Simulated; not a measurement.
# Mg7Sb8Lu4, r2SCAN: a self-consistent calculation at fixed positions

Program: an electronic-structure code (development build), plane waves with its own PAW datasets. The cell is a crystal's, with a point defect. It was generated, and needn't be a real material.

## Input

Lengths are in Å, energies in eV and positions fractional. Keys for the starting density, mixing and convergence are left out.

```yaml
crystal:
  lattice:
    - [9.289618, -0.041116, -0.039307]
    - [-4.680417, 8.136569, -0.099672]
    - [-0.032742, -0.114772, 7.752563]
  atoms:
    - { symbol: Mg, position: [0.1089, 0.338069, 0.583604] }
    - { symbol: Mg, position: [0.198308, 0.858307, 0.637006] }
    - { symbol: Mg, position: [0.676162, 0.351173, 0.616435] }
    - { symbol: Mg, position: [0.647823, 0.795801, 0.629779] }
    - { symbol: Mg, position: [0.313363, 0.634202, 0.412122] }
    - { symbol: Mg, position: [0.851467, 0.198475, 0.379516] }
    - { symbol: Mg, position: [0.834659, 0.687711, 0.333214] }
    - { symbol: Sb, position: [0.142861, 0.300987, 0.278956] }
    - { symbol: Sb, position: [0.187316, 0.86936, 0.241269] }
    - { symbol: Sb, position: [0.697487, 0.313334, 0.258041] }
    - { symbol: Sb, position: [0.644548, 0.844976, 0.231613] }
    - { symbol: Sb, position: [0.340256, 0.181923, 0.747816] }
    - { symbol: Sb, position: [0.351247, 0.714248, 0.729898] }
    - { symbol: Sb, position: [0.826493, 0.15497, 0.785492] }
    - { symbol: Sb, position: [0.81456, 0.678896, 0.702702] }
    - { symbol: Lu, position: [0.021252, 0.024117, 0.96565] }
    - { symbol: Lu, position: [0.016772, 0.496124, 0.017398] }
    - { symbol: Lu, position: [0.508655, 0.967783, 0.025784] }
    - { symbol: Lu, position: [0.521881, 0.527662, 0.006343] }
kpoints:
  mp_grid: { grid: [3, 3, 3], shift: [0.5, 0.0, 0.5] }
magnetization:
  spin_polarized: false
scf:
  occupations: { method: fermi_dirac }
  lower_state_search: "off"
hamiltonian:
  pseudopotentials: { kind: paw }
  xc: r2scan
basis:
  ecutwfc: 500
```

## Result

- Free energy: -124458.3516 eV per cell, -6550.4396 eV per atom (its zero depends on the PAW datasets)
- Energy extrapolated to zero smearing: -124458.2257 eV per cell
- Valence electrons: 290
- k-points at the start of the run: 14
- Spin: not polarised

Electrons near each atom are the smooth valence density's integral over a sphere (radii in Å: Mg 1.40, Sb 1.40, Lu 1.40). The spheres may overlap, only waves up to 11 Å⁻¹ are summed, and the values aren't ionic charges.

| Atom | Electrons |
|---|---|
| Mg 1 | 9.06 |
| Mg 2 | 8.94 |
| Mg 3 | 8.83 |
| Mg 4 | 9.14 |
| Mg 5 | 8.95 |
| Mg 6 | 9.26 |
| Mg 7 | 8.78 |
| Sb 8 | 13.34 |
| Sb 9 | 13.12 |
| Sb 10 | 13.29 |
| Sb 11 | 13.33 |
| Sb 12 | 13.18 |
| Sb 13 | 13.42 |
| Sb 14 | 13.25 |
| Sb 15 | 13.34 |
| Lu 16 | 22.63 |
| Lu 17 | 22.58 |
| Lu 18 | 22.80 |
| Lu 19 | 22.58 |

Long-wave Fourier components of the smooth valence density, as its integral over the cell times exp(-iG·r), in electrons:

| h k l | d, Å | Re | Im |
|---|---|---|---|
| 0 1 0 | 8.113 | 2.97 | 9.57 |
| 1 -1 0 | 8.093 | -8.42 | 22.8 |
| 1 0 0 | 8.030 | 4.10 | 9.38 |
| 0 0 1 | 7.750 | 41.5 | 2.27 |
| 0 1 -1 | 5.689 | 13.9 | -6.24 |
| 1 0 -1 | 5.639 | -11.4 | 3.41 |
| 1 -1 1 | 5.618 | 10.1 | 16.5 |
| 1 -1 -1 | 5.577 | -4.42 | -10.8 |
| 0 1 1 | 5.523 | 10.0 | 5.77 |
| 1 0 1 | 5.516 | 0.00 | -5.64 |
| 1 -2 0 | 4.692 | -7.38 | -4.67 |
| 1 1 0 | 4.656 | 5.13 | -34.3 |
| 2 -1 0 | 4.644 | 4.23 | 3.30 |
| 0 2 0 | 4.057 | -1.75 | 8.35 |

This state isn't known to be the ground state.
